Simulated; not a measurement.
# Rh3Si2Ce, PBE: a self-consistent calculation at fixed positions

Program: an electronic-structure code (development build), plane waves with its own PAW datasets. The cell is a known structure type with other elements put in, at an estimated volume. It was generated, and needn't be a real material.

## Input

Lengths are in Å, energies in eV and positions fractional. Keys for the starting density, mixing and convergence are left out.

```yaml
crystal:
  lattice:
    - [2.966724, 5.138513, 0.0]
    - [-2.966724, 5.138513, 0.0]
    - [0.0, 0.0, 3.352414]
  atoms:
    - { symbol: Rh, position: [0.5, 0.5, 0.5] }
    - { symbol: Rh, position: [0.5, 0.0, 0.5] }
    - { symbol: Rh, position: [0.0, 0.5, 0.5] }
    - { symbol: Si, position: [0.3333, 0.3334, 0.0] }
    - { symbol: Si, position: [0.6666, 0.6667, 0.0] }
    - { symbol: Ce, position: [0.0, 0.0, 0.0] }
kpoints:
  mp_grid: { grid: [4, 4, 5], shift: [0.0, 0.0, 0.0] }
magnetization:
  spin_polarized: false
scf:
  occupations: { method: fermi_dirac }
  lower_state_search: "off"
hamiltonian:
  pseudopotentials: { kind: paw }
  xc: pbe
basis:
  ecutwfc: 420
```

## Result

- Free energy: -27061.1135 eV per cell, -4510.1856 eV per atom (its zero depends on the PAW datasets)
- Energy extrapolated to zero smearing: -27060.9597 eV per cell
- Valence electrons: 71
- k-points at the start of the run: 21
- Spin: not polarised

Electrons near each atom are the smooth valence density's integral over a sphere (radii in Å: Rh 1.40, Si 1.40, Ce 1.40). The spheres may overlap, only waves up to 11 Å⁻¹ are summed, and the values aren't ionic charges.

| Atom | Electrons |
|---|---|
| Rh 1 | 16.50 |
| Rh 2 | 16.50 |
| Rh 3 | 16.50 |
| Si 4 | 3.97 |
| Si 5 | 3.97 |
| Ce 6 | 9.27 |

Long-wave Fourier components of the smooth valence density, as the integral over the cell of the density times exp(-iG·r), in electrons:

| h k l | d, Å | Re | Im |
|---|---|---|---|
| 0 1 0 | 5.138 | -8.63 | 0.00 |
| 1 0 0 | 5.138 | -8.63 | 0.00 |
| 1 1 0 | 5.138 | -8.63 | 0.00 |
| 0 0 1 | 3.352 | -26.8 | 0.00 |
| 1 -1 0 | 2.967 | -4.24 | 0.00 |
| 1 2 0 | 2.967 | -4.24 | 0.00 |
| 2 1 0 | 2.967 | -4.24 | 0.00 |
| 0 1 1 | 2.808 | 13.2 | 0.00 |
| 0 1 -1 | 2.808 | 13.2 | 0.00 |
| 1 0 1 | 2.808 | 13.2 | 0.00 |
| 1 0 -1 | 2.808 | 13.2 | 0.00 |
| 1 1 1 | 2.808 | 13.2 | 0.00 |
| 1 1 -1 | 2.808 | 13.2 | 0.00 |
| 0 2 0 | 2.569 | 30.4 | 0.00 |

This state isn't known to be the ground state. Spin polarisation was switched off, and a magnetic state may lie much lower.
